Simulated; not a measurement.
# AgCl2, B3LYP: a self-consistent calculation at fixed positions

Program: an electronic-structure code (development build), plane waves with its own PAW datasets. The system is an isolated atom, molecule or cluster in a periodic box.

## Input

Lengths are in Å, energies in eV and positions fractional. Keys for the starting density, mixing and convergence are left out.

```yaml
crystal:
  lattice:
    - [12.850594, 0.0, 0.0]
    - [0.0, 12.864388, 0.0]
    - [0.0, 0.0, 11.860032]
  atoms:
    - { symbol: Ag, position: [0.502452537, 0.539224354, 0.422841402] }
    - { symbol: Cl, position: [0.609752462, 0.610170913, 0.577158598] }
    - { symbol: Cl, position: [0.390247538, 0.389829087, 0.501287897] }
kpoints:
  mp_grid: { grid: [1, 1, 1], shift: [0, 0, 0] }
magnetization:
  spin_polarized: false
scf:
  occupations: { method: methfessel_paxton, width: 0.0802 }
hamiltonian:
  pseudopotentials: { kind: paw }
  xc: b3lyp
basis:
  ecutwfc: 420
```

## Result

- Free energy: -9772.5755 eV per cell, -3257.5252 eV per atom (its zero depends on the PAW datasets)
- Valence electrons: 33
- k-points at the start of the run: 1
- Spin: not polarised

Electrons near each atom are the smooth valence density's integral over a sphere (radii in Å: Ag 1.40, Cl 1.28). The spheres may overlap, only waves up to 11 Å⁻¹ are summed, and the values aren't ionic charges.

| Atom | Electrons |
|---|---|
| Ag 1 | 17.75 |
| Cl 2 | 6.04 |
| Cl 3 | 6.01 |

Long-wave Fourier components of the smooth valence density, as its integral over the cell times exp(-iG·r), in electrons:

| h k l | d, Å | Re | Im |
|---|---|---|---|
| 0 1 0 | 12.864 | -28.2 | 4.39 |
| 1 0 0 | 12.851 | -28.8 | 0.28 |
| 0 0 1 | 11.860 | -29.0 | -5.09 |
| 1 1 0 | 9.092 | 19.6 | -4.54 |
| 1 -1 0 | 9.092 | 30.5 | 4.04 |
| 0 1 1 | 8.720 | 24.8 | 2.17 |
| 0 1 -1 | 8.720 | 24.7 | -8.83 |
| 1 0 1 | 8.716 | 23.5 | 5.95 |
| 1 0 -1 | 8.716 | 27.0 | -5.51 |
| 1 1 1 | 7.215 | -16.2 | -3.87 |
| 1 1 -1 | 7.215 | -17.8 | 10.3 |
| 1 -1 1 | 7.215 | -25.0 | -8.28 |
| 1 -1 -1 | 7.215 | -28.6 | 1.31 |
| 0 2 0 | 6.432 | 17.2 | -7.95 |

This state isn't known to be the ground state.
